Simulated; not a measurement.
# V2O2, PBE: a self-consistent calculation at fixed positions

Program: an electronic-structure code (development build), plane waves with its own PAW datasets. The cell is a known structure type with other elements put in, at an estimated volume. It was generated, and needn't be a real material.

## Input

Lengths are in Å, energies in eV and positions fractional. Keys for the starting density, mixing and convergence are left out.

```yaml
crystal:
  lattice:
    - [2.3075805, 2.3075805, 0.0]
    - [-2.3075805, 2.3075805, 0.0]
    - [0.0, 0.0, 4.61516101]
  atoms:
    - { symbol: V, position: [0.0, 0.0, 0.0], spin: -0.88 }
    - { symbol: V, position: [0.5, 0.5, 0.5], spin: 0.88 }
    - { symbol: O, position: [0.5, 0.0, 0.25] }
    - { symbol: O, position: [0.0, 0.5, 0.75] }
kpoints:
  mp_grid: { grid: [6, 6, 4], shift: [0.5, 0.5, 0.0] }
magnetization:
  spin_polarized: true
scf:
  occupations: { method: fermi_dirac }
hamiltonian:
  pseudopotentials: { kind: paw }
  xc: pbe
basis:
  ecutwfc: 420
```

## Result

- Free energy: -6961.1645 eV per cell, -1740.2911 eV per atom (its zero depends on the PAW datasets)
- Valence electrons: 38
- Spin: collinear
- Total spin moment of the cell: about 0.0 μB

Electrons near each atom are the smooth valence density's integral over a sphere (radii in Å: V 1.40, O 0.95). The spheres may overlap, only waves up to 11 Å⁻¹ are summed, and the values aren't ionic charges. The spin moments are the program's own, from other spheres that don't overlap.

| Atom | Electrons | Spin moment, μB |
|---|---|---|
| V 1 | 12.56 | -1.40 |
| V 2 | 12.56 | 1.40 |
| O 3 | 5.75 | 0.00 |
| O 4 | 5.75 | 0.00 |

Long-wave Fourier components of the smooth valence density, as its integral over the cell times exp(-iG·r), in electrons:

| h k l | d, Å | Re | Im |
|---|---|---|---|
| 0 1 1 | 2.665 | 15.3 | -8.16 |
| 0 1 -1 | 2.665 | 15.3 | 8.16 |
| 1 0 1 | 2.665 | 15.3 | 8.16 |
| 1 0 -1 | 2.665 | 15.3 | -8.16 |
| 0 0 2 | 2.308 | 6.28 | 0.00 |
| 1 1 0 | 2.308 | 6.26 | 0.00 |
| 1 -1 0 | 2.308 | 6.26 | 0.00 |
| 1 1 2 | 1.632 | 13.0 | 0.00 |
| 1 1 -2 | 1.632 | 13.0 | 0.00 |
| 1 -1 2 | 1.632 | 13.0 | 0.00 |
| 1 -1 -2 | 1.632 | 13.0 | 0.00 |
| 0 2 0 | 1.632 | 13.0 | 0.00 |
| 2 0 0 | 1.632 | 13.0 | 0.00 |
| 0 1 3 | 1.391 | 6.52 | 2.93 |

This state isn't known to be the ground state.
